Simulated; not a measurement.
# O4PtGeY2, r2SCAN: a self-consistent calculation at fixed positions

Program: an electronic-structure code (development build), plane waves with its own PAW datasets. The cell is a known structure type with other elements put in, at an estimated volume. It was generated, and needn't be a real material.

## Input

Lengths are in Å, energies in eV and positions fractional. Keys for the starting density, mixing and convergence are left out.

```yaml
crystal:
  lattice:
    - [-2.764761, 2.764761, 3.546703]
    - [2.764761, -2.764761, 3.546703]
    - [2.764761, 2.764761, -3.546703]
  atoms:
    - { symbol: O, position: [0.348, 0.348, 0.398] }
    - { symbol: O, position: [0.652, 0.05, 0.0] }
    - { symbol: O, position: [0.95, 0.95, 0.602] }
    - { symbol: O, position: [0.05, 0.652, 0.0] }
    - { symbol: Pt, position: [0.5, 0.5, 0.0] }
    - { symbol: Ge, position: [0.0, 0.0, 0.0] }
    - { symbol: "Y", position: [0.75, 0.25, 0.5] }
    - { symbol: "Y", position: [0.25, 0.75, 0.5] }
kpoints:
  mp_grid: { grid: [4, 4, 5], shift: [0.5, 0.5, 0.5] }
magnetization:
  spin_polarized: false
scf:
  occupations: { method: gaussian, width: 0.0361 }
  lower_state_search: "off"
hamiltonian:
  pseudopotentials: { kind: paw }
  xc: r2scan
total_charge: 2
basis:
  ecutwfc: 500
```

## Result

- Free energy: -26864.0837 eV per cell, -3358.0105 eV per atom (its zero depends on the PAW datasets)
- Energy extrapolated to zero smearing: -26864.0820 eV per cell
- Valence electrons: 76
- k-points at the start of the run: 26
- Spin: not polarised

Electrons near each atom are the smooth valence density's integral over a sphere (radii in Å: O 0.95, Pt 1.40, Ge 1.40, Y 1.40). The spheres may overlap, only waves up to 11 Å⁻¹ are summed, and the values aren't ionic charges.

| Atom | Electrons |
|---|---|
| O 1 | 5.71 |
| O 2 | 5.71 |
| O 3 | 5.71 |
| O 4 | 5.71 |
| Pt 5 | 16.63 |
| Ge 6 | 13.69 |
| Y 7 | 9.11 |
| Y 8 | 9.11 |

Long-wave Fourier components of the smooth valence density, as its integral over the cell times exp(-iG·r), in electrons:

| h k l | d, Å | Re | Im |
|---|---|---|---|
| 0 1 0 | 4.361 | 1.00 | 0.00 |
| 0 1 -1 | 4.361 | 1.01 | 0.00 |
| 1 0 0 | 4.361 | 1.00 | 0.00 |
| 1 0 -1 | 4.361 | 1.01 | 0.00 |
| 0 0 1 | 3.910 | 12.6 | 0.00 |
| 1 -1 0 | 3.910 | 12.6 | 0.00 |
| 1 1 -1 | 3.547 | 4.33 | 0.00 |
| 1 -1 1 | 2.765 | 15.0 | 0.00 |
| 1 -1 -1 | 2.765 | 15.0 | 0.00 |
| 0 2 -1 | 2.627 | 26.9 | -14.1 |
| 1 1 0 | 2.627 | 26.9 | 14.1 |
| 1 1 -2 | 2.627 | 26.9 | 14.1 |
| 2 0 -1 | 2.627 | 26.9 | -14.1 |
| 0 1 1 | 2.335 | -2.26 | 6.84 |

This state isn't known to be the ground state.
